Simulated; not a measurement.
# Eu2P, a composed functional: a self-consistent calculation at fixed positions

Program: an electronic-structure code (development build), plane waves with its own PAW datasets. The cell is a crystal's, with a point defect. It was generated, and needn't be a real material.

## Input

Lengths are in Å, energies in eV and positions fractional. Keys for the starting density, mixing and convergence are left out.

```yaml
crystal:
  lattice:
    - [2.169266, 3.873292, 0.023737]
    - [-2.306862, 3.952733, -0.016871]
    - [0.113467, -2.602075, 7.490036]
  atoms:
    - { symbol: Eu, position: [0.23011, 0.226292, 0.698332] }
    - { symbol: Eu, position: [0.799365, 0.743265, 0.323533] }
    - { symbol: P, position: [0.53175, 0.460302, 0.502141] }
kpoints:
  mp_grid: { grid: [5, 5, 3], shift: [0.5, 0.0, 0.0] }
magnetization:
  spin_polarized: false
scf:
  occupations: { method: fermi_dirac, width: 0.0145 }
  lower_state_search: "off"
hamiltonian:
  pseudopotentials: { kind: paw }
  xc: { exchange: rpbe, correlation: lda }
basis:
  ecutwfc: 420
```

## Result

- Free energy: -18463.5928 eV per cell, -6154.5309 eV per atom (its zero depends on the PAW datasets)
- Energy extrapolated to zero smearing: -18463.5810 eV per cell
- Valence electrons: 39
- k-points at the start of the run: 38
- Spin: not polarised

Electrons near each atom are the smooth valence density's integral over a sphere (radii in Å: Eu 1.40, P 1.39). The spheres may overlap, only waves up to 11 Å⁻¹ are summed, and the values aren't ionic charges.

| Atom | Electrons |
|---|---|
| Eu 1 | 14.74 |
| Eu 2 | 14.75 |
| P 3 | 4.61 |

Long-wave Fourier components of the smooth valence density, as its integral over the cell times exp(-iG·r), in electrons:

| h k l | d, Å | Re | Im |
|---|---|---|---|
| 0 0 1 | 7.491 | -16.0 | 0.85 |
| 0 1 0 | 3.875 | -1.62 | -0.62 |
| 1 1 -1 | 3.852 | -0.08 | 0.01 |
| 1 0 0 | 3.782 | 2.15 | 0.13 |
| 0 0 2 | 3.746 | -12.9 | 2.10 |
| 0 1 -1 | 3.739 | -18.5 | -2.80 |
| 1 1 0 | 3.696 | -19.1 | 0.10 |
| 1 0 -1 | 3.603 | -19.4 | 0.01 |
| 1 1 -2 | 3.207 | 19.8 | 2.65 |
| 0 1 1 | 3.206 | 20.6 | 1.04 |
| 1 0 1 | 3.187 | 18.6 | -3.15 |
| 0 1 -2 | 2.987 | 10.9 | 2.52 |
| 1 1 1 | 2.954 | 10.1 | -0.85 |
| 1 0 -2 | 2.890 | 8.53 | 0.76 |

A later search on this cell and these settings reached a state 3.8 meV per atom lower, so the state above isn't the ground state.
